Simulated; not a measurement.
# Ba2Ti2O6, r2SCAN: a self-consistent calculation at fixed positions

Program: an electronic-structure code (development build), plane waves with its own PAW datasets. The cell matches entry 9015236 of the Crystallography Open Database, at 0.964 times its volume per atom.

## Input

Lengths are in Å, energies in eV and positions fractional. Keys for the starting density, mixing and convergence are left out.

```yaml
crystal:
  lattice:
    - [3.96589513, 3.95503906, 0.0]
    - [3.9442225, -3.95503906, 0.0]
    - [0.01083632, 0.01080668, 3.95502918]
  atoms:
    - { symbol: Ba, position: [0.0, 0.0, 0.0] }
    - { symbol: Ba, position: [0.5, 0.5, 0.0] }
    - { symbol: Ti, position: [0.4853, 0.0, 0.4853] }
    - { symbol: Ti, position: [0.9853, 0.5, 0.4853] }
    - { symbol: O, position: [0.0088, 0.5, 0.0185] }
    - { symbol: O, position: [0.5088, 0.0, 0.0185] }
    - { symbol: O, position: [0.26365, 0.75485, 0.5088] }
    - { symbol: O, position: [0.76365, 0.25485, 0.5088] }
    - { symbol: O, position: [0.26365, 0.24515, 0.5088] }
    - { symbol: O, position: [0.76365, 0.74515, 0.5088] }
kpoints:
  mp_grid: { grid: [3, 3, 5], shift: [0.5, 0.0, 0.0] }
magnetization:
  spin_polarized: true
scf:
  occupations: { method: fermi_dirac, width: 0.1183 }
hamiltonian:
  pseudopotentials: { kind: paw }
  xc: r2scan
basis:
  ecutwfc: 500
```

## Result

- Free energy: -20367.5014 eV per cell, -2036.7501 eV per atom (its zero depends on the PAW datasets)
- Energy extrapolated to zero smearing: -20367.5014 eV per cell
- Valence electrons: 80
- k-points at the start of the run: 16
- Spin: collinear, with every site's spin moment under 0.01 μB

Electrons near each atom are the smooth valence density's integral over a sphere (radii in Å: Ba 1.40, Ti 1.40, O 0.95). The spheres may overlap, only waves up to 11 Å⁻¹ are summed, and the values aren't ionic charges.

| Atom | Electrons |
|---|---|
| Ba 1 | 7.46 |
| Ba 2 | 7.46 |
| Ti 3 | 12.11 |
| Ti 4 | 12.11 |
| O 5 | 5.78 |
| O 6 | 5.78 |
| O 7 | 5.78 |
| O 8 | 5.78 |
| O 9 | 5.78 |
| O 10 | 5.78 |

Long-wave Fourier components of the smooth valence density, as its integral over the cell times exp(-iG·r), in electrons:

| h k l | d, Å | Re | Im |
|---|---|---|---|
| 0 0 1 | 3.955 | -17.0 | -1.68 |
| 1 1 0 | 3.955 | -17.0 | -1.68 |
| 1 -1 0 | 3.955 | -17.0 | -1.68 |
| 1 1 1 | 2.800 | 10.8 | 4.59 |
| 1 -1 1 | 2.800 | 10.8 | 4.59 |
| 2 0 0 | 2.800 | 10.8 | 4.59 |
| 1 1 -1 | 2.793 | 10.8 | 0.00 |
| 1 -1 -1 | 2.793 | 10.8 | 0.00 |
| 0 2 0 | 2.793 | 10.8 | 0.00 |
| 2 0 1 | 2.290 | 13.9 | -8.09 |
| 2 0 -1 | 2.281 | 13.9 | -2.71 |
| 0 2 1 | 2.281 | 13.9 | -2.71 |
| 0 2 -1 | 2.281 | 13.9 | 2.71 |
| 0 0 2 | 1.978 | 28.8 | -1.06 |

This state isn't known to be the ground state.
